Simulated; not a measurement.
# CuO2Ca2Cl2, r2SCAN0: a self-consistent calculation at fixed positions

Program: an electronic-structure code (development build), plane waves with its own PAW datasets. The cell matches entry 2002174 of the Crystallography Open Database, at 1.032 times its volume per atom.

## Input

Lengths are in Å, energies in eV and positions fractional. Keys for the starting density, mixing and convergence are left out.

```yaml
crystal:
  lattice:
    - [0.0, 3.906383, 0.0]
    - [3.906383, 0.0, 0.0]
    - [1.953191, 1.953191, -7.565711]
  atoms:
    - { symbol: Cu, position: [0.0, 0.0, 0.0] }
    - { symbol: O, position: [0.5, 0.0, 0.0] }
    - { symbol: O, position: [0.0, 0.5, 0.0] }
    - { symbol: Ca, position: [0.3957, 0.3957, 0.2086] }
    - { symbol: Ca, position: [0.6043, 0.6043, 0.7914] }
    - { symbol: Cl, position: [0.1826, 0.1826, 0.6348] }
    - { symbol: Cl, position: [0.8174, 0.8174, 0.3652] }
kpoints:
  mp_grid: { grid: [3, 3, 2], shift: [0, 0, 0] }
magnetization:
  spin_polarized: false
scf:
  occupations: { method: cold, width: 0.129 }
hamiltonian:
  pseudopotentials: { kind: paw }
  xc: r2scan0
basis:
  ecutwfc: 500
```

## Result

The hybrid ran on the mesh above. Its free energy and density were then corrected to a 5×5×3 mesh, by adding the change that an r2SCAN run showed between the two meshes.

- Free energy: -13585.7521 eV per cell, -1940.8217 eV per atom (its zero depends on the PAW datasets)
- Valence electrons: 65
- k-points at the start of the run: 8
- Spin: not polarised

Electrons near each atom are the smooth valence density's integral over a sphere (radii in Å: Cu 1.40, O 0.95, Ca 1.40, Cl 1.28). The spheres may overlap, only waves up to 11 Å⁻¹ are summed, and the values aren't ionic charges.

| Atom | Electrons |
|---|---|
| Cu 1 | 19.15 |
| O 2 | 5.74 |
| O 3 | 5.74 |
| Ca 4 | 8.39 |
| Ca 5 | 8.39 |
| Cl 6 | 6.27 |
| Cl 7 | 6.27 |

Long-wave Fourier components of the smooth valence density, as its integral over the cell times exp(-iG·r), in electrons:

| h k l | d, Å | Re | Im |
|---|---|---|---|
| 0 0 1 | 7.566 | 25.9 | 0.00 |
| 0 0 2 | 3.783 | 13.6 | 0.00 |
| 0 1 0 | 3.782 | 9.15 | 0.00 |
| 0 1 1 | 3.782 | 9.15 | 0.00 |
| 1 0 0 | 3.782 | 9.15 | 0.00 |
| 1 0 1 | 3.782 | 9.15 | 0.00 |
| 0 1 2 | 3.088 | 11.9 | 0.00 |
| 0 1 -1 | 3.088 | 11.9 | 0.00 |
| 1 0 2 | 3.088 | 11.9 | 0.00 |
| 1 0 -1 | 3.088 | 11.9 | 0.00 |
| 1 1 1 | 2.762 | 22.0 | 0.00 |
| 1 -1 0 | 2.762 | 22.0 | 0.00 |
| 1 1 0 | 2.595 | 4.24 | 0.00 |
| 1 1 2 | 2.595 | 4.24 | 0.00 |

This state isn't known to be the ground state.
